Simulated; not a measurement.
# OClH, PBE: a self-consistent calculation at fixed positions

Program: an electronic-structure code (development build), plane waves with its own PAW datasets. The system is an isolated atom, molecule or cluster in a periodic box.

## Input

Lengths are in Å, energies in eV and positions fractional. Keys for the starting density, mixing and convergence are left out.

```yaml
crystal:
  lattice:
    - [12.571678, 0.0, 0.0]
    - [0.0, 12.090469, 0.0]
    - [0.0, 0.0, 11.798848]
  atoms:
    - { symbol: O, position: [0.495351105, 0.450521734, 0.461251572] }
    - { symbol: Cl, position: [0.432896656, 0.549873781, 0.538748428] }
    - { symbol: H, position: [0.567103344, 0.450126219, 0.477030391] }
kpoints:
  mp_grid: { grid: [1, 1, 1], shift: [0.0, 0.0, 0.0] }
magnetization:
  spin_polarized: false
scf:
  occupations: { method: fixed }
  lower_state_search: "off"
hamiltonian:
  pseudopotentials: { kind: paw }
  xc: pbe
basis:
  ecutwfc: 420
```

## Result

- Free energy: -1660.9661 eV per cell, -553.6554 eV per atom (its zero depends on the PAW datasets)
- Valence electrons: 14
- k-points at the start of the run: 1
- Spin: not polarised

Electrons near each atom are the smooth valence density's integral over a sphere (radii in Å: O 0.95, Cl 1.28, H 0.66). The spheres may overlap, only waves up to 11 Å⁻¹ are summed, and the values aren't ionic charges.

| Atom | Electrons |
|---|---|
| O 1 | 5.85 |
| Cl 2 | 6.34 |
| H 3 | 1.18 |

Long-wave Fourier components of the smooth valence density, as its integral over the cell times exp(-iG·r), in electrons:

| h k l | d, Å | Re | Im |
|---|---|---|---|
| 1 0 0 | 12.572 | -12.9 | -2.65 |
| 0 1 0 | 12.091 | -12.9 | -0.03 |
| 0 0 1 | 11.799 | -13.1 | 0.02 |
| 1 1 0 | 8.714 | 12.7 | 2.64 |
| 1 -1 0 | 8.714 | 11.1 | 2.19 |
| 1 0 1 | 8.603 | 12.7 | 2.58 |
| 1 0 -1 | 8.603 | 11.5 | 2.31 |
| 0 1 1 | 8.444 | 11.1 | 0.08 |
| 0 1 -1 | 8.444 | 13.0 | 0.07 |
| 1 1 1 | 7.010 | -11.6 | -2.46 |
| 1 1 -1 | 7.010 | -12.2 | -2.50 |
| 1 -1 1 | 7.010 | -11.8 | -2.29 |
| 1 -1 -1 | 7.010 | -8.94 | -1.66 |
| 2 0 0 | 6.286 | 10.2 | 4.27 |

This state isn't known to be the ground state.
